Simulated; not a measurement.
# Cs2SbAgCl6, a composed functional: a self-consistent calculation at fixed positions

Program: an electronic-structure code (development build), plane waves with its own PAW datasets. The cell matches entry 1546185 of the Crystallography Open Database, at 1.036 times its volume per atom.

## Input

Lengths are in Å, energies in eV and positions fractional. Keys for the starting density, mixing and convergence are left out.

```yaml
crystal:
  lattice:
    - [0.0, 5.394395, 5.394395]
    - [5.394395, 0.0, 5.394395]
    - [5.394395, 5.394395, 0.0]
  atoms:
    - { symbol: Cs, position: [0.25, 0.25, 0.25] }
    - { symbol: Cs, position: [0.75, 0.75, 0.75] }
    - { symbol: Sb, position: [0.0, 0.0, 0.0] }
    - { symbol: Ag, position: [0.5, 0.5, 0.5] }
    - { symbol: Cl, position: [0.75373, 0.24627, 0.24627] }
    - { symbol: Cl, position: [0.24627, 0.75373, 0.24627] }
    - { symbol: Cl, position: [0.24627, 0.75373, 0.75373] }
    - { symbol: Cl, position: [0.75373, 0.24627, 0.75373] }
    - { symbol: Cl, position: [0.24627, 0.24627, 0.75373] }
    - { symbol: Cl, position: [0.75373, 0.75373, 0.24627] }
kpoints:
  mp_grid: { grid: [2, 2, 2], shift: [0, 0, 0] }
magnetization:
  spin_polarized: false
scf:
  occupations: { method: fermi_dirac }
hamiltonian:
  pseudopotentials: { kind: paw }
  xc:
    exchange: pbe
    correlation: pbe
    exx: { coeff: 0.445, omega: 0.266 }
basis:
  ecutwfc: 420
```

## Result

The hybrid ran on the mesh above. Its free energy and density were then corrected to a 3×3×3 mesh, by adding the change that a PBE run showed between the two meshes.

- Free energy: -31945.0216 eV per cell, -3194.5022 eV per atom (its zero depends on the PAW datasets)
- Valence electrons: 94
- k-points at the start of the run: 3
- Spin: not polarised

Electrons near each atom are the smooth valence density's integral over a sphere (radii in Å: Cs 1.40, Sb 1.40, Ag 1.40, Cl 1.28). The spheres may overlap, only waves up to 11 Å⁻¹ are summed, and the values aren't ionic charges.

| Atom | Electrons |
|---|---|
| Cs 1 | 6.68 |
| Cs 2 | 6.68 |
| Sb 3 | 12.70 |
| Ag 4 | 17.87 |
| Cl 5 | 6.24 |
| Cl 6 | 6.24 |
| Cl 7 | 6.24 |
| Cl 8 | 6.24 |
| Cl 9 | 6.24 |
| Cl 10 | 6.24 |

Long-wave Fourier components of the smooth valence density, as its integral over the cell times exp(-iG·r), in electrons:

| h k l | d, Å | Re | Im |
|---|---|---|---|
| 0 0 1 | 6.229 | -3.52 | 0.00 |
| 0 1 0 | 6.229 | -3.52 | 0.00 |
| 1 0 0 | 6.229 | -3.52 | 0.00 |
| 1 1 1 | 6.229 | -3.52 | 0.00 |
| 0 1 1 | 5.394 | 27.8 | 0.00 |
| 1 0 1 | 5.394 | 27.8 | 0.00 |
| 1 1 0 | 5.394 | 27.8 | 0.00 |
| 0 1 -1 | 3.814 | 24.3 | 0.00 |
| 1 0 -1 | 3.814 | 24.3 | 0.00 |
| 1 1 2 | 3.814 | 24.3 | 0.00 |
| 1 2 1 | 3.814 | 24.3 | 0.00 |
| 1 -1 0 | 3.814 | 24.3 | 0.00 |
| 2 1 1 | 3.814 | 24.3 | 0.00 |
| 0 1 2 | 3.253 | -4.32 | 0.00 |

This state isn't known to be the ground state.
